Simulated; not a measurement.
# Sb4Th2, PBEsol: a self-consistent calculation at fixed positions

Program: an electronic-structure code (development build), plane waves with its own PAW datasets. The cell is strained, with displaced atoms. It was generated, and needn't be a real material.

## Input

Lengths are in Å, energies in eV and positions fractional. Keys for the starting density, mixing and convergence are left out.

```yaml
crystal:
  lattice:
    - [4.481397, 0.007696, -0.014209]
    - [0.007696, 4.468344, 0.119382]
    - [-0.02994, 0.251545, 9.268017]
  atoms:
    - { symbol: Sb, position: [0.050448, 0.06162, 0.984267] }
    - { symbol: Sb, position: [0.535166, 0.47084, 0.987357] }
    - { symbol: Th, position: [0.031199, 0.470776, 0.293179] }
    - { symbol: Th, position: [0.459016, 0.961859, 0.761851] }
    - { symbol: Sb, position: [0.984637, 0.482018, 0.632166] }
    - { symbol: Sb, position: [0.511513, 0.981302, 0.390886] }
kpoints:
  mp_grid: { grid: [4, 4, 2], shift: [0.5, 0.0, 0.0] }
magnetization:
  spin_polarized: false
scf:
  occupations: { method: fermi_dirac, width: 0.1416 }
  lower_state_search: "off"
hamiltonian:
  pseudopotentials: { kind: paw }
  xc: pbesol
basis:
  ecutwfc: 420
```

## Result

- Free energy: -51747.6746 eV per cell, -8624.6124 eV per atom (its zero depends on the PAW datasets)
- Energy extrapolated to zero smearing: -51747.5838 eV per cell
- Valence electrons: 84
- k-points at the start of the run: 16
- Spin: not polarised

Electrons near each atom are the smooth valence density's integral over a sphere (radii in Å: Sb 1.40, Th 1.40). The spheres may overlap, only waves up to 11 Å⁻¹ are summed, and the values aren't ionic charges.

| Atom | Electrons |
|---|---|
| Sb 1 | 13.24 |
| Sb 2 | 13.21 |
| Th 3 | 8.44 |
| Th 4 | 8.60 |
| Sb 5 | 13.14 |
| Sb 6 | 13.16 |

Long-wave Fourier components of the smooth valence density, as its integral over the cell times exp(-iG·r), in electrons:

| h k l | d, Å | Re | Im |
|---|---|---|---|
| 0 0 1 | 9.258 | 5.52 | 4.36 |
| 0 0 2 | 4.629 | 11.1 | 8.73 |
| 1 0 0 | 4.481 | -0.32 | -2.23 |
| 0 1 0 | 4.463 | -0.64 | -5.99 |
| 0 1 1 | 4.108 | 0.13 | -8.92 |
| 1 0 -1 | 4.044 | -1.60 | -5.69 |
| 1 0 1 | 4.023 | -0.97 | 1.45 |
| 0 1 -1 | 3.938 | 0.55 | -2.39 |
| 0 1 2 | 3.303 | 0.60 | 12.2 |
| 1 0 -2 | 3.230 | -3.63 | 17.8 |
| 1 0 2 | 3.209 | -1.31 | -15.7 |
| 1 1 0 | 3.168 | -9.80 | -10.7 |
| 1 -1 0 | 3.157 | -8.53 | 0.33 |
| 0 1 -2 | 3.130 | 2.48 | -21.9 |

This state isn't known to be the ground state.
